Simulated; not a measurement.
# Br4Be2PCa3Cl3, r2SCAN: a self-consistent calculation at fixed positions

Program: an electronic-structure code (development build), plane waves with its own PAW datasets. The cell is a stack of two films. It was generated, and needn't be a real material.

## Input

Lengths are in Å, energies in eV and positions fractional. Keys for the starting density, mixing and convergence are left out.

```yaml
crystal:
  lattice:
    - [5.578904, -0.016148, -0.004285]
    - [-0.016186, 5.553286, 0.23273]
    - [-0.008671, 0.469875, 11.791394]
  atoms:
    - { symbol: Br, position: [0.62285, 0.014114, 0.334973] }
    - { symbol: Br, position: [0.613528, 0.579931, 0.139584] }
    - { symbol: Br, position: [0.119754, 0.019737, 0.109521] }
    - { symbol: Br, position: [0.146066, 0.556541, 0.330457] }
    - { symbol: Be, position: [0.879336, 0.796312, 0.229862] }
    - { symbol: Be, position: [0.398438, 0.810731, 0.199734] }
    - { symbol: P, position: [0.682544, 0.566913, 0.872847] }
    - { symbol: Ca, position: [0.642356, 0.048991, 0.871459] }
    - { symbol: Ca, position: [0.683432, 0.532474, 0.601933] }
    - { symbol: Ca, position: [0.146489, 0.53267, 0.864212] }
    - { symbol: Cl, position: [0.135298, 0.538674, 0.615085] }
    - { symbol: Cl, position: [0.156116, 0.026943, 0.879395] }
    - { symbol: Cl, position: [0.627069, 0.052334, 0.593702] }
kpoints:
  mp_grid: { grid: [3, 3, 2], shift: [0.5, 0.0, 0.0] }
magnetization:
  spin_polarized: false
scf:
  occupations: { method: fermi_dirac }
  lower_state_search: "off"
hamiltonian:
  pseudopotentials: { kind: paw }
  xc: r2scan
basis:
  ecutwfc: 500
```

## Result

- Free energy: -20851.6709 eV per cell, -1603.9747 eV per atom (its zero depends on the PAW datasets)
- Energy extrapolated to zero smearing: -20851.6709 eV per cell
- Valence electrons: 88
- k-points at the start of the run: 10
- Spin: not polarised

Electrons near each atom are the smooth valence density's integral over a sphere (radii in Å: Br 1.40, Be 1.31, P 1.39, Ca 1.40, Cl 1.28). The spheres may overlap, only waves up to 11 Å⁻¹ are summed, and the values aren't ionic charges.

| Atom | Electrons |
|---|---|
| Br 1 | 6.11 |
| Br 2 | 6.28 |
| Br 3 | 6.23 |
| Br 4 | 6.13 |
| Be 5 | 1.89 |
| Be 6 | 2.23 |
| P 7 | 4.56 |
| Ca 8 | 8.42 |
| Ca 9 | 8.35 |
| Ca 10 | 8.45 |
| Cl 11 | 6.26 |
| Cl 12 | 6.33 |
| Cl 13 | 6.24 |

Long-wave Fourier components of the smooth valence density, as its integral over the cell times exp(-iG·r), in electrons:

| h k l | d, Å | Re | Im |
|---|---|---|---|
| 0 0 1 | 11.761 | 6.20 | 11.7 |
| 0 0 2 | 5.881 | -4.12 | 4.72 |
| 1 0 0 | 5.579 | -2.75 | 5.15 |
| 0 1 0 | 5.540 | -4.29 | 6.73 |
| 0 1 1 | 5.177 | 12.2 | -4.93 |
| 1 0 -1 | 5.043 | 7.04 | -7.47 |
| 1 0 1 | 5.038 | 1.60 | -6.38 |
| 0 1 -1 | 4.861 | 4.05 | 4.89 |
| 0 1 2 | 4.207 | 4.04 | 5.37 |
| 1 0 -2 | 4.050 | -7.30 | -1.74 |
| 1 0 2 | 4.045 | 6.20 | 5.60 |
| 1 -1 0 | 3.942 | -8.78 | 3.63 |
| 0 0 3 | 3.921 | -8.35 | 24.8 |
| 1 1 0 | 3.920 | -6.16 | 6.83 |

This state isn't known to be the ground state.
